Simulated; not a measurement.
# Br2Mo6Se6, LDA: a self-consistent calculation at fixed positions

Program: an electronic-structure code (development build), plane waves with its own PAW datasets. The cell is a known structure type with other elements put in, at an estimated volume. It was generated, and needn't be a real material.

## Input

Lengths are in Å, energies in eV and positions fractional. Keys for the starting density, mixing and convergence are left out.

```yaml
crystal:
  lattice:
    - [6.782015, 0.0, 0.0]
    - [-0.523852, 6.761752, 0.0]
    - [-0.523852, -0.566006, 6.738026]
  atoms:
    - { symbol: Br, position: [0.18894, 0.18894, 0.18894] }
    - { symbol: Br, position: [0.81106, 0.81106, 0.81106] }
    - { symbol: Mo, position: [0.22024, 0.40792, 0.54803] }
    - { symbol: Mo, position: [0.54803, 0.22024, 0.40792] }
    - { symbol: Mo, position: [0.40792, 0.54803, 0.22024] }
    - { symbol: Mo, position: [0.77976, 0.59208, 0.45197] }
    - { symbol: Mo, position: [0.45197, 0.77976, 0.59208] }
    - { symbol: Mo, position: [0.59208, 0.45197, 0.77976] }
    - { symbol: Se, position: [0.37551, 0.13347, 0.7199] }
    - { symbol: Se, position: [0.7199, 0.37551, 0.13347] }
    - { symbol: Se, position: [0.13347, 0.7199, 0.37551] }
    - { symbol: Se, position: [0.62449, 0.86653, 0.2801] }
    - { symbol: Se, position: [0.2801, 0.62449, 0.86653] }
    - { symbol: Se, position: [0.86653, 0.2801, 0.62449] }
kpoints:
  mp_grid: { grid: [3, 3, 3], shift: [0.0, 0.0, 0.0] }
magnetization:
  spin_polarized: false
scf:
  occupations: { method: fermi_dirac }
  lower_state_search: "off"
hamiltonian:
  pseudopotentials: { kind: paw }
  xc: lda
total_charge: 2
basis:
  ecutwfc: 420
```

## Result

- Free energy: -66772.9229 eV per cell, -4769.4945 eV per atom (its zero depends on the PAW datasets)
- Energy extrapolated to zero smearing: -66772.7514 eV per cell
- Valence electrons: 192
- k-points at the start of the run: 6
- Spin: not polarised

Electrons near each atom are the smooth valence density's integral over a sphere (radii in Å: Br 1.40, Mo 1.40, Se 1.40). The spheres may overlap, only waves up to 11 Å⁻¹ are summed, and the values aren't ionic charges.

| Atom | Electrons |
|---|---|
| Br 1 | 5.98 |
| Br 2 | 5.98 |
| Mo 3 | 12.69 |
| Mo 4 | 12.69 |
| Mo 5 | 12.69 |
| Mo 6 | 12.69 |
| Mo 7 | 12.69 |
| Mo 8 | 12.69 |
| Se 9 | 15.14 |
| Se 10 | 15.14 |
| Se 11 | 15.14 |
| Se 12 | 15.14 |
| Se 13 | 15.14 |
| Se 14 | 15.14 |

Long-wave Fourier components of the smooth valence density, as its integral over the cell times exp(-iG·r), in electrons:

| h k l | d, Å | Re | Im |
|---|---|---|---|
| 0 0 1 | 6.738 | -41.6 | 0.00 |
| 0 1 0 | 6.738 | -41.6 | 0.00 |
| 1 0 0 | 6.738 | -41.6 | 0.00 |
| 1 0 -1 | 4.977 | -15.0 | 0.00 |
| 0 1 -1 | 4.977 | -15.0 | 0.00 |
| 1 -1 0 | 4.977 | -15.0 | 0.00 |
| 0 1 1 | 4.577 | 13.0 | 0.00 |
| 1 0 1 | 4.577 | 13.0 | 0.00 |
| 1 1 0 | 4.577 | 13.0 | 0.00 |
| 1 1 -1 | 4.003 | 11.5 | 0.00 |
| 1 -1 1 | 4.003 | 11.5 | 0.00 |
| 1 -1 -1 | 4.003 | 11.5 | 0.00 |
| 1 1 1 | 3.600 | 26.6 | 0.00 |
| 0 0 2 | 3.369 | -23.7 | 0.00 |

This state isn't known to be the ground state.
